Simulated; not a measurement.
# La4Cu16P12, a composed functional: a self-consistent calculation at fixed positions

Program: an electronic-structure code (development build), plane waves with its own PAW datasets. The cell is strained, with displaced atoms. It was generated, and needn't be a real material.

## Input

Lengths are in Å, energies in eV and positions fractional. Keys for the starting density, mixing and convergence are left out.

```yaml
crystal:
  lattice:
    - [5.910791, 0.054881, -7.310769]
    - [-0.024602, 5.815266, -0.062567]
    - [5.823099, -0.104085, 7.24174]
  atoms:
    - { symbol: La, position: [0.105562, 0.256237, 0.120161] }
    - { symbol: La, position: [0.61999, 0.256982, 0.634989] }
    - { symbol: La, position: [0.377634, 0.763324, 0.363328] }
    - { symbol: La, position: [0.889357, 0.740332, 0.86035] }
    - { symbol: Cu, position: [0.411062, 0.015855, 0.068897] }
    - { symbol: Cu, position: [0.894459, 0.029175, 0.573192] }
    - { symbol: Cu, position: [0.401109, 0.498177, 0.073736] }
    - { symbol: Cu, position: [0.894021, 0.472199, 0.573605] }
    - { symbol: Cu, position: [0.169244, 0.484533, 0.850201] }
    - { symbol: Cu, position: [0.674233, 0.469308, 0.353484] }
    - { symbol: Cu, position: [0.167007, 0.034529, 0.836064] }
    - { symbol: Cu, position: [0.667498, 0.996162, 0.352588] }
    - { symbol: Cu, position: [0.330433, 0.97439, 0.647723] }
    - { symbol: Cu, position: [0.83764, 0.979579, 0.151773] }
    - { symbol: Cu, position: [0.336778, 0.512507, 0.665021] }
    - { symbol: Cu, position: [0.816626, 0.51587, 0.160615] }
    - { symbol: Cu, position: [0.091726, 0.504156, 0.422677] }
    - { symbol: Cu, position: [0.597767, 0.510347, 0.915569] }
    - { symbol: Cu, position: [0.090679, 0.97551, 0.431453] }
    - { symbol: Cu, position: [0.608592, 0.985376, 0.927301] }
    - { symbol: P, position: [0.443287, 0.23878, 0.308061] }
    - { symbol: P, position: [0.953195, 0.247776, 0.794292] }
    - { symbol: P, position: [0.204024, 0.753401, 0.055227] }
    - { symbol: P, position: [0.70742, 0.772545, 0.553716] }
    - { symbol: P, position: [0.040442, 0.742414, 0.200435] }
    - { symbol: P, position: [0.547062, 0.73593, 0.693693] }
    - { symbol: P, position: [0.30254, 0.247236, 0.452399] }
    - { symbol: P, position: [0.806394, 0.25155, 0.941327] }
    - { symbol: P, position: [0.388385, 0.254425, 0.840396] }
    - { symbol: P, position: [0.880433, 0.247891, 0.346277] }
    - { symbol: P, position: [0.101241, 0.750936, 0.633218] }
    - { symbol: P, position: [0.611, 0.747152, 0.137424] }
kpoints:
  mp_grid: { grid: [2, 3, 2], shift: [0.0, 0.0, 0.0] }
magnetization:
  spin_polarized: false
scf:
  occupations: { method: gaussian, width: 0.0316 }
  lower_state_search: "off"
hamiltonian:
  pseudopotentials: { kind: paw }
  xc: { exchange: r2scan, correlation: pbesol }
basis:
  ecutwfc: 500
```

## Result

- Free energy: -140430.9224 eV per cell, -4388.4663 eV per atom (its zero depends on the PAW datasets)
- Energy extrapolated to zero smearing: -140430.9205 eV per cell
- Valence electrons: 408
- k-points at the start of the run: 8
- Spin: not polarised

Electrons near each atom are the smooth valence density's integral over a sphere (radii in Å: La 1.40, Cu 1.40, P 1.39). The spheres may overlap, only waves up to 11 Å⁻¹ are summed, and the values aren't ionic charges.

| Atom | Electrons |
|---|---|
| La 1 | 8.28 |
| La 2 | 8.34 |
| La 3 | 8.29 |
| La 4 | 8.33 |
| Cu 5 | 18.63 |
| Cu 6 | 18.92 |
| Cu 7 | 18.69 |
| Cu 8 | 18.81 |
| Cu 9 | 18.78 |
| Cu 10 | 18.73 |
| Cu 11 | 18.77 |
| Cu 12 | 18.83 |
| Cu 13 | 18.81 |
| Cu 14 | 18.84 |
| Cu 15 | 18.89 |
| Cu 16 | 18.85 |
| Cu 17 | 18.72 |
| Cu 18 | 18.75 |
| Cu 19 | 18.77 |
| Cu 20 | 18.68 |
| P 21 | 4.96 |
| P 22 | 5.05 |
| P 23 | 4.87 |
| P 24 | 5.02 |
| P 25 | 4.90 |
| P 26 | 4.94 |
| P 27 | 5.01 |
| P 28 | 4.99 |
| P 29 | 4.91 |
| P 30 | 4.91 |
| P 31 | 4.84 |
| P 32 | 4.86 |

Long-wave Fourier components of the smooth valence density, as its integral over the cell times exp(-iG·r), in electrons:

| h k l | d, Å | Re | Im |
|---|---|---|---|
| 1 0 0 | 9.187 | 0.62 | 5.87 |
| 0 0 1 | 9.080 | -2.61 | 3.94 |
| 1 0 -1 | 7.275 | -92.5 | -1.14 |
| 1 0 1 | 5.867 | 2.06 | -4.35 |
| 0 1 0 | 5.814 | -0.73 | -2.61 |
| 0 1 -1 | 4.942 | -8.04 | 2.95 |
| 1 1 0 | 4.928 | 2.52 | -3.56 |
| 1 -1 0 | 4.897 | -0.12 | 4.56 |
| 0 1 1 | 4.852 | 1.92 | 0.57 |
| 2 0 0 | 4.594 | -21.3 | 1.88 |
| 1 1 -1 | 4.591 | -19.1 | 1.54 |
| 0 0 2 | 4.540 | 26.0 | 2.06 |
| 2 0 -1 | 4.501 | 0.32 | -1.58 |
| 1 -1 -1 | 4.494 | 21.2 | 0.96 |

This state isn't known to be the ground state.
